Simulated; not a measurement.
# K2H4Gd, PBE +U: a self-consistent calculation at fixed positions

Program: an electronic-structure code (development build), plane waves with its own PAW datasets. The cell is a known structure type with other elements put in, then strained and with its atoms displaced. It was generated, and needn't be a real material.

## Input

Lengths are in Å, energies in eV and positions fractional. Keys for the starting density, mixing and convergence are left out.

```yaml
crystal:
  lattice:
    - [-0.024342, 4.02266, -0.035456]
    - [4.426992, -0.024342, 0.108111]
    - [2.016783, 2.059681, -7.38786]
  atoms:
    - { symbol: K, position: [0.351928, 0.345991, 0.281562] }
    - { symbol: K, position: [0.650941, 0.638721, 0.716936] }
    - { symbol: H, position: [0.496981, 0.994831, 0.007256] }
    - { symbol: H, position: [0.006394, 0.489831, 0.00011] }
    - { symbol: Gd, position: [0.998683, 0.994014, 0.999443] }
    - { symbol: H, position: [0.137602, 0.131772, 0.728459] }
    - { symbol: H, position: [0.848504, 0.86237, 0.268767] }
kpoints:
  mp_grid: { grid: [5, 4, 3], shift: [0.0, 0.0, 0.5] }
magnetization:
  spin_polarized: true
scf:
  occupations: { method: fermi_dirac }
hamiltonian:
  pseudopotentials: { kind: paw }
  xc: pbe
  hubbard: { projectors: atomic, sites: [{ species: Gd, l: f, u_eff: 6.95 }] }
basis:
  ecutwfc: 420
```

## Result

- Free energy: -12471.9807 eV per cell, -1781.7115 eV per atom (its zero depends on the PAW datasets)
- Energy extrapolated to zero smearing: -12471.9545 eV per cell
- Valence electrons: 40
- k-points at the start of the run: 31
- Spin: collinear
- Total spin moment of the cell: about 7.7 μB

Electrons near each atom are the smooth valence density's integral over a sphere (radii in Å: K 1.40, H 0.66, Gd 1.40). The spheres may overlap, only waves up to 11 Å⁻¹ are summed, and the values aren't ionic charges. The spin moments are the program's own, from other spheres that don't overlap.

| Atom | Electrons | Spin moment, μB |
|---|---|---|
| K 1 | 7.84 | 0.02 |
| K 2 | 7.84 | 0.02 |
| H 3 | 0.73 | 0.01 |
| H 4 | 0.67 | -0.01 |
| Gd 5 | 15.87 | 6.75 |
| H 6 | 0.66 | 0.00 |
| H 7 | 0.66 | 0.00 |

Eigenvalues of the Hubbard occupation matrices (spin up; spin down):

- Gd 5 4f: 1.00 1.00 1.00 1.00 1.00 1.00 1.00; 0.00 0.00 0.00 0.00 0.01 0.01 0.01

Long-wave Fourier components of the smooth valence density, as its integral over the cell times exp(-iG·r), in electrons:

| h k l | d, Å | Re | Im |
|---|---|---|---|
| 0 0 1 | 7.417 | 14.7 | -0.01 |
| 0 1 0 | 4.296 | 6.75 | 0.11 |
| 0 1 1 | 4.183 | 6.00 | 0.06 |
| 1 0 1 | 3.898 | 5.59 | 0.24 |
| 1 0 0 | 3.866 | 6.37 | 0.17 |
| 0 0 2 | 3.708 | 1.18 | -0.13 |
| 0 1 -1 | 3.380 | 19.9 | 0.82 |
| 0 1 2 | 3.219 | 18.8 | 0.87 |
| 1 0 2 | 3.146 | 18.5 | 0.11 |
| 1 0 -1 | 3.095 | 18.6 | -0.22 |
| 1 -1 0 | 2.992 | 20.5 | -0.74 |
| 1 1 1 | 2.960 | 20.2 | 1.03 |
| 1 -1 1 | 2.820 | 6.42 | -0.05 |
| 1 1 0 | 2.769 | 5.18 | 0.27 |

This state isn't known to be the ground state.
